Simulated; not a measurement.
# ZnSc, PBE +U: a self-consistent calculation at fixed positions

Program: an electronic-structure code (development build), plane waves with its own PAW datasets. The cell matches entry 1527719 of the Crystallography Open Database, at 0.993 times its volume per atom.

## Input

Lengths are in Å, energies in eV and positions fractional. Keys for the starting density, mixing and convergence are left out.

```yaml
crystal:
  lattice:
    - [3.34155, 0.0, 0.0]
    - [0.0, 3.34155, 0.0]
    - [0.0, 0.0, 3.34155]
  atoms:
    - { symbol: Zn, position: [0.5, 0.5, 0.5] }
    - { symbol: Sc, position: [0.0, 0.0, 0.0] }
kpoints:
  mp_grid: { grid: [5, 5, 5], shift: [0.5, 0.5, 0.5] }
magnetization:
  spin_polarized: false
scf:
  occupations: { method: fermi_dirac }
  lower_state_search: "off"
hamiltonian:
  pseudopotentials: { kind: paw }
  xc: pbe
  hubbard:
    projectors: all-electron-ortho-atomic
    sites: [{ species: Sc, l: d, u_eff: 4.25 }]
basis:
  ecutwfc: 420
```

## Result

- Free energy: -5452.1305 eV per cell, -2726.0653 eV per atom (its zero depends on the PAW datasets)
- Energy extrapolated to zero smearing: -5452.1097 eV per cell
- Valence electrons: 23
- k-points at the start of the run: 10
- Spin: not polarised

Electrons near each atom are the smooth valence density's integral over a sphere (radii in Å: Zn 1.40, Sc 1.40). The spheres may overlap, only waves up to 11 Å⁻¹ are summed, and the values aren't ionic charges.

| Atom | Electrons |
|---|---|
| Zn 1 | 11.42 |
| Sc 2 | 9.41 |

Eigenvalues of the Hubbard occupation matrices (for one spin):

- Sc 2 3d: 0.12 0.12 0.25 0.25 0.25

Long-wave Fourier components of the smooth valence density, as its integral over the cell times exp(-iG·r), in electrons:

| h k l | d, Å | Re | Im |
|---|---|---|---|
| 0 0 1 | 3.342 | -2.20 | 0.00 |
| 0 1 0 | 3.342 | -2.20 | 0.00 |
| 1 0 0 | 3.342 | -2.20 | 0.00 |
| 0 1 1 | 2.363 | 12.1 | 0.00 |
| 0 1 -1 | 2.363 | 12.1 | 0.00 |
| 1 0 1 | 2.363 | 12.1 | 0.00 |
| 1 0 -1 | 2.363 | 12.1 | 0.00 |
| 1 1 0 | 2.363 | 12.1 | 0.00 |
| 1 -1 0 | 2.363 | 12.1 | 0.00 |
| 1 1 1 | 1.929 | -2.16 | 0.00 |
| 1 1 -1 | 1.929 | -2.16 | 0.00 |
| 1 -1 1 | 1.929 | -2.16 | 0.00 |
| 1 -1 -1 | 1.929 | -2.16 | 0.00 |
| 0 0 2 | 1.671 | 8.39 | 0.00 |

This state isn't known to be the ground state.
